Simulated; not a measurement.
# N3La3B, PBE: a self-consistent calculation at fixed positions

Program: an electronic-structure code (development build), plane waves with its own PAW datasets. The cell is a known structure type with other elements put in, then strained and with its atoms displaced. It was generated, and needn't be a real material.

## Input

Lengths are in Å, energies in eV and positions fractional. Keys for the starting density, mixing and convergence are left out.

```yaml
crystal:
  lattice:
    - [3.783261, 0.067222, -0.07808]
    - [0.067222, 3.691613, -0.015491]
    - [-0.180684, -0.035848, 8.949657]
  atoms:
    - { symbol: "N", position: [0.976934, 0.985866, 0.346175] }
    - { symbol: "N", position: [0.970487, 0.00769, 0.663696] }
    - { symbol: La, position: [0.482446, 0.470806, 0.261902] }
    - { symbol: La, position: [0.520148, 0.51567, 0.721923] }
    - { symbol: "N", position: [0.463593, 0.514771, 0.998722] }
    - { symbol: La, position: [0.037849, 0.99331, 0.979563] }
    - { symbol: B, position: [0.998292, 0.992271, 0.489871] }
kpoints:
  mp_grid: { grid: [5, 5, 2], shift: [0.0, 0.5, 0.0] }
magnetization:
  spin_polarized: false
scf:
  occupations: { method: fermi_dirac, width: 0.0273 }
  lower_state_search: "off"
hamiltonian:
  pseudopotentials: { kind: paw }
  xc: pbe
basis:
  ecutwfc: 420
```

## Result

- Free energy: -20064.5962 eV per cell, -2866.3709 eV per atom (its zero depends on the PAW datasets)
- Energy extrapolated to zero smearing: -20064.5936 eV per cell
- Valence electrons: 51
- k-points at the start of the run: 26
- Spin: not polarised

Electrons near each atom are the smooth valence density's integral over a sphere (radii in Å: N 1.02, La 1.40, B 1.15). The spheres may overlap, only waves up to 11 Å⁻¹ are summed, and the values aren't ionic charges.

| Atom | Electrons |
|---|---|
| N 1 | 5.12 |
| N 2 | 4.86 |
| La 3 | 8.33 |
| La 4 | 8.33 |
| N 5 | 4.82 |
| La 6 | 8.40 |
| B 7 | 3.97 |

Long-wave Fourier components of the smooth valence density, as its integral over the cell times exp(-iG·r), in electrons:

| h k l | d, Å | Re | Im |
|---|---|---|---|
| 0 0 1 | 8.944 | 4.14 | 1.18 |
| 0 0 2 | 4.472 | -3.64 | 0.95 |
| 1 0 0 | 3.779 | -0.02 | -0.83 |
| 0 1 0 | 3.690 | 0.27 | 0.40 |
| 1 0 -1 | 3.533 | -2.17 | -3.56 |
| 1 0 1 | 3.432 | -4.60 | -2.13 |
| 0 1 -1 | 3.420 | -2.46 | -0.25 |
| 0 1 1 | 3.402 | -4.39 | 0.99 |
| 0 0 3 | 2.981 | 15.8 | 1.12 |
| 1 0 -2 | 2.946 | 5.73 | -4.28 |
| 0 1 -2 | 2.856 | 6.00 | -1.19 |
| 0 1 2 | 2.836 | 5.37 | 2.78 |
| 1 0 2 | 2.830 | 6.17 | -0.11 |
| 1 1 0 | 2.688 | 19.8 | 1.26 |

This state isn't known to be the ground state.
